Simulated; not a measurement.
# Sb4P8, PBE with spin-orbit coupling: a self-consistent calculation at fixed positions

Program: an electronic-structure code (development build), plane waves with its own PAW datasets. The cell is a known structure type with other elements put in, at an estimated volume. It was generated, and needn't be a real material.

## Input

Lengths are in Å, energies in eV and positions fractional. Keys for the starting density, mixing and convergence are left out.

```yaml
crystal:
  lattice:
    - [6.206931, 0.0, 0.0]
    - [0.0, 6.206931, 0.0]
    - [0.0, 0.0, 6.206931]
  atoms:
    - { symbol: Sb, position: [0.0, 0.0, 0.0] }
    - { symbol: Sb, position: [0.5, 0.0, 0.5] }
    - { symbol: Sb, position: [0.5, 0.5, 0.0] }
    - { symbol: Sb, position: [0.0, 0.5, 0.5] }
    - { symbol: P, position: [0.38, 0.38, 0.38] }
    - { symbol: P, position: [0.12, 0.62, 0.88] }
    - { symbol: P, position: [0.88, 0.12, 0.62] }
    - { symbol: P, position: [0.62, 0.88, 0.12] }
    - { symbol: P, position: [0.62, 0.62, 0.62] }
    - { symbol: P, position: [0.88, 0.38, 0.12] }
    - { symbol: P, position: [0.12, 0.88, 0.38] }
    - { symbol: P, position: [0.38, 0.12, 0.88] }
kpoints:
  mp_grid: { grid: [3, 3, 3], shift: [0.0, 0.0, 0.0] }
magnetization:
  noncollinear: true
  spin_orbit: true
scf:
  occupations: { method: gaussian, width: 0.0405 }
hamiltonian:
  pseudopotentials: { kind: paw_fr }
  xc: pbe
basis:
  ecutwfc: 420
```

## Result

- Free energy: -31987.3020 eV per cell, -2665.6085 eV per atom (its zero depends on the PAW datasets)
- Energy extrapolated to zero smearing: -31987.2976 eV per cell
- Valence electrons: 100
- k-points at the start of the run: 4
- Spin: spinor wavefunctions, with every site's spin moment under 0.01 μB

Electrons near each atom are the smooth valence density's integral over a sphere (radii in Å: Sb 1.40, P 1.39). The spheres may overlap, only waves up to 11 Å⁻¹ are summed, and the values aren't ionic charges.

| Atom | Electrons |
|---|---|
| Sb 1 | 13.27 |
| Sb 2 | 13.27 |
| Sb 3 | 13.27 |
| Sb 4 | 13.27 |
| P 5 | 4.49 |
| P 6 | 4.49 |
| P 7 | 4.49 |
| P 8 | 4.49 |
| P 9 | 4.49 |
| P 10 | 4.49 |
| P 11 | 4.49 |
| P 12 | 4.49 |

Long-wave Fourier components of the smooth valence density, as its integral over the cell times exp(-iG·r), in electrons:

| h k l | d, Å | Re | Im |
|---|---|---|---|
| 1 1 1 | 3.584 | 32.8 | 0.00 |
| 1 1 -1 | 3.584 | 32.8 | 0.00 |
| 1 -1 1 | 3.584 | 32.8 | 0.00 |
| 1 -1 -1 | 3.584 | 32.8 | 0.00 |
| 0 0 2 | 3.103 | 37.3 | 0.00 |
| 0 2 0 | 3.103 | 37.3 | 0.00 |
| 2 0 0 | 3.103 | 37.3 | 0.00 |
| 0 2 1 | 2.776 | 8.01 | 0.00 |
| 0 2 -1 | 2.776 | -8.01 | 0.00 |
| 1 0 2 | 2.776 | 8.01 | 0.00 |
| 1 0 -2 | 2.776 | -8.01 | 0.00 |
| 2 1 0 | 2.776 | 8.01 | 0.00 |
| 2 -1 0 | 2.776 | -8.01 | 0.00 |
| 1 1 2 | 2.534 | -4.46 | 0.00 |

This state isn't known to be the ground state.
